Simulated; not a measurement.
# F6VHf, PBE: a self-consistent calculation at fixed positions

Program: an electronic-structure code (development build), plane waves with its own PAW datasets. The cell is strained, with displaced atoms. It was generated, and needn't be a real material.

## Input

Lengths are in Å, energies in eV and positions fractional. Keys for the starting density, mixing and convergence are left out.

```yaml
crystal:
  lattice:
    - [-0.073788, 4.296456, 4.188808]
    - [4.112712, 0.128902, 3.986118]
    - [4.012166, 3.99322, 0.229448]
  atoms:
    - { symbol: F, position: [0.254584, 0.246712, 0.76736] }
    - { symbol: F, position: [0.716731, 0.765176, 0.286162] }
    - { symbol: F, position: [0.765184, 0.235308, 0.235498] }
    - { symbol: F, position: [0.258793, 0.732919, 0.764328] }
    - { symbol: F, position: [0.233772, 0.767965, 0.236576] }
    - { symbol: F, position: [0.781899, 0.23376, 0.75514] }
    - { symbol: V, position: [0.497045, 0.483736, 0.499217] }
    - { symbol: Hf, position: [0.980731, 0.020935, 0.014005] }
kpoints:
  mp_grid: { grid: [4, 4, 4], shift: [0.0, 0.5, 0.5] }
magnetization:
  spin_polarized: false
scf:
  occupations: { method: fermi_dirac }
  lower_state_search: "off"
hamiltonian:
  pseudopotentials: { kind: paw }
  xc: pbe
basis:
  ecutwfc: 420
```

## Result

- Free energy: -23490.7250 eV per cell, -2936.3406 eV per atom (its zero depends on the PAW datasets)
- Energy extrapolated to zero smearing: -23490.5450 eV per cell
- Valence electrons: 81
- k-points at the start of the run: 32
- Spin: not polarised

Electrons near each atom are the smooth valence density's integral over a sphere (radii in Å: F 0.96, V 1.40, Hf 1.40). The spheres may overlap, only waves up to 11 Å⁻¹ are summed, and the values aren't ionic charges.

| Atom | Electrons |
|---|---|
| F 1 | 6.80 |
| F 2 | 6.75 |
| F 3 | 6.88 |
| F 4 | 6.71 |
| F 5 | 6.77 |
| F 6 | 6.80 |
| V 7 | 12.27 |
| Hf 8 | 25.03 |

Long-wave Fourier components of the smooth valence density, as its integral over the cell times exp(-iG·r), in electrons:

| h k l | d, Å | Re | Im |
|---|---|---|---|
| 1 0 0 | 4.896 | 11.5 | 2.03 |
| 1 1 1 | 4.784 | 13.0 | -3.31 |
| 0 1 0 | 4.575 | 12.7 | -3.70 |
| 0 0 1 | 4.428 | 11.8 | -1.69 |
| 0 1 1 | 4.096 | 41.6 | -6.86 |
| 1 0 1 | 4.060 | 42.4 | -0.72 |
| 1 1 0 | 3.956 | 41.8 | -0.06 |
| 2 1 1 | 2.998 | 15.0 | 2.16 |
| 1 -1 0 | 2.948 | 14.2 | 7.35 |
| 1 2 1 | 2.860 | 13.8 | -2.09 |
| 1 0 -1 | 2.831 | 14.2 | 0.93 |
| 1 1 2 | 2.823 | 13.5 | -5.25 |
| 0 1 -1 | 2.692 | 13.6 | 0.03 |
| 2 0 1 | 2.550 | 2.10 | 2.40 |

This state isn't known to be the ground state.
